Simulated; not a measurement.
# Na2O2C2N2, PBE: a self-consistent calculation at fixed positions

Program: an electronic-structure code (development build), plane waves with its own PAW datasets. The cell is disordered. It was generated, and needn't be a real material.

## Input

Lengths are in Å, energies in eV and positions fractional. Keys for the starting density, mixing and convergence are left out.

```yaml
crystal:
  lattice:
    - [5.590836, 0.444082, 0.717365]
    - [0.208727, 3.159061, -0.070121]
    - [-0.118959, -0.626437, 6.38567]
  atoms:
    - { symbol: Na, position: [0.405762, 0.928949, 0.047072] }
    - { symbol: Na, position: [0.771974, 0.405815, 0.329461] }
    - { symbol: O, position: [0.869662, 0.059565, 0.93621] }
    - { symbol: O, position: [0.057633, 0.515546, 0.949432] }
    - { symbol: C, position: [0.229761, 0.624067, 0.390392] }
    - { symbol: C, position: [0.647133, 0.223195, 0.730372] }
    - { symbol: "N", position: [0.420444, 0.693701, 0.637424] }
    - { symbol: "N", position: [0.992076, 0.010896, 0.611114] }
kpoints:
  mp_grid: { grid: [3, 6, 3], shift: [0.0, 0.0, 0.0] }
magnetization:
  spin_polarized: false
scf:
  occupations: { method: fermi_dirac }
  lower_state_search: "off"
hamiltonian:
  pseudopotentials: { kind: paw }
  xc: pbe
basis:
  ecutwfc: 420
```

## Result

- Free energy: -5356.5100 eV per cell, -669.5638 eV per atom (its zero depends on the PAW datasets)
- Energy extrapolated to zero smearing: -5356.4469 eV per cell
- Valence electrons: 48
- k-points at the start of the run: 28
- Spin: not polarised

Electrons near each atom are the smooth valence density's integral over a sphere (radii in Å: Na 1.40, O 0.95, C 1.06, N 1.02). The spheres may overlap, only waves up to 11 Å⁻¹ are summed, and the values aren't ionic charges.

| Atom | Electrons |
|---|---|
| Na 1 | 8.25 |
| Na 2 | 8.23 |
| O 3 | 5.26 |
| O 4 | 5.26 |
| C 5 | 3.07 |
| C 6 | 3.07 |
| N 7 | 4.29 |
| N 8 | 4.23 |

Long-wave Fourier components of the smooth valence density, as its integral over the cell times exp(-iG·r), in electrons:

| h k l | d, Å | Re | Im |
|---|---|---|---|
| 0 0 1 | 6.325 | 4.76 | 2.14 |
| 1 0 0 | 5.558 | 2.39 | 2.75 |
| 1 0 1 | 4.446 | 2.08 | -1.22 |
| 1 0 -1 | 3.948 | -1.15 | -4.38 |
| 0 0 2 | 3.163 | 6.88 | 2.77 |
| 0 1 0 | 3.106 | 0.95 | 0.20 |
| 0 1 -1 | 2.952 | 8.41 | -5.02 |
| 1 1 0 | 2.910 | 7.61 | -6.82 |
| 1 0 2 | 2.901 | -5.33 | 1.22 |
| 2 0 0 | 2.779 | 1.22 | 9.52 |
| 1 1 -1 | 2.712 | -2.55 | -1.89 |
| 2 0 1 | 2.664 | 7.88 | 13.8 |
| 0 1 1 | 2.648 | 5.78 | 6.36 |
| 1 0 -2 | 2.618 | 9.24 | -14.2 |

This state isn't known to be the ground state.
